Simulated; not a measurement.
# Li6P2O8, BLYP: a self-consistent calculation at fixed positions

Program: an electronic-structure code (development build), plane waves with its own PAW datasets. The cell is strained, with displaced atoms. It was generated, and needn't be a real material.

## Input

Lengths are in Å, energies in eV and positions fractional. Keys for the starting density, mixing and convergence are left out.

```yaml
crystal:
  lattice:
    - [6.334858, 0.099896, -0.007121]
    - [0.085592, 5.280751, -0.125676]
    - [-0.005654, -0.116465, 4.883321]
  atoms:
    - { symbol: Li, position: [0.247083, 0.333541, 0.990072] }
    - { symbol: Li, position: [0.247486, 0.672577, 0.47548] }
    - { symbol: Li, position: [0.743737, 0.323005, 0.974756] }
    - { symbol: Li, position: [0.731556, 0.668647, 0.491785] }
    - { symbol: Li, position: [0.500034, 0.828628, 0.975839] }
    - { symbol: Li, position: [0.000454, 0.147517, 0.465718] }
    - { symbol: P, position: [5.6e-05, 0.829224, 0.980414] }
    - { symbol: P, position: [0.493793, 0.182445, 0.507579] }
    - { symbol: O, position: [0.218593, 0.682344, 0.896828] }
    - { symbol: O, position: [0.297616, 0.311988, 0.381414] }
    - { symbol: O, position: [0.790568, 0.685211, 0.893364] }
    - { symbol: O, position: [0.698563, 0.31632, 0.388859] }
    - { symbol: O, position: [0.009, 0.094857, 0.906575] }
    - { symbol: O, position: [0.52237, 0.886413, 0.407475] }
    - { symbol: O, position: [0.498336, 0.186033, 0.823678] }
    - { symbol: O, position: [0.997854, 0.808264, 0.322856] }
kpoints:
  mp_grid: { grid: [3, 4, 4], shift: [0.5, 0.0, 0.0] }
magnetization:
  spin_polarized: false
scf:
  occupations: { method: fermi_dirac }
  lower_state_search: "off"
hamiltonian:
  pseudopotentials: { kind: paw }
  xc: blyp
basis:
  ecutwfc: 420
```

## Result

- Free energy: -7323.1683 eV per cell, -457.6980 eV per atom (its zero depends on the PAW datasets)
- Energy extrapolated to zero smearing: -7323.1683 eV per cell
- Valence electrons: 76
- k-points at the start of the run: 26
- Spin: not polarised

Electrons near each atom are the smooth valence density's integral over a sphere (radii in Å: Li 1.40, P 1.39, O 0.95). The spheres may overlap, only waves up to 11 Å⁻¹ are summed, and the values aren't ionic charges.

| Atom | Electrons |
|---|---|
| Li 1 | 3.70 |
| Li 2 | 3.51 |
| Li 3 | 3.51 |
| Li 4 | 3.92 |
| Li 5 | 3.22 |
| Li 6 | 3.19 |
| P 7 | 8.92 |
| P 8 | 8.99 |
| O 9 | 5.86 |
| O 10 | 5.92 |
| O 11 | 5.86 |
| O 12 | 5.84 |
| O 13 | 5.99 |
| O 14 | 5.86 |
| O 15 | 5.94 |
| O 16 | 5.82 |

Long-wave Fourier components of the smooth valence density, as its integral over the cell times exp(-iG·r), in electrons:

| h k l | d, Å | Re | Im |
|---|---|---|---|
| 1 0 0 | 6.332 | -1.22 | 0.26 |
| 0 1 0 | 5.274 | 5.07 | 0.72 |
| 0 0 1 | 4.879 | 0.36 | -0.22 |
| 1 1 0 | 4.118 | 0.28 | 9.70 |
| 1 -1 0 | 3.991 | 1.88 | -8.76 |
| 1 0 -1 | 3.867 | 8.78 | -0.44 |
| 1 0 1 | 3.863 | 8.84 | -1.84 |
| 0 1 -1 | 3.670 | -0.02 | 4.46 |
| 0 1 1 | 3.500 | 0.09 | 5.12 |
| 1 1 -1 | 3.207 | 2.19 | 0.09 |
| 2 0 0 | 3.166 | 1.85 | -1.93 |
| 1 -1 1 | 3.144 | 2.55 | -1.05 |
| 1 1 1 | 3.090 | 3.35 | -0.74 |
| 1 -1 -1 | 3.037 | 1.53 | 0.94 |

This state isn't known to be the ground state.
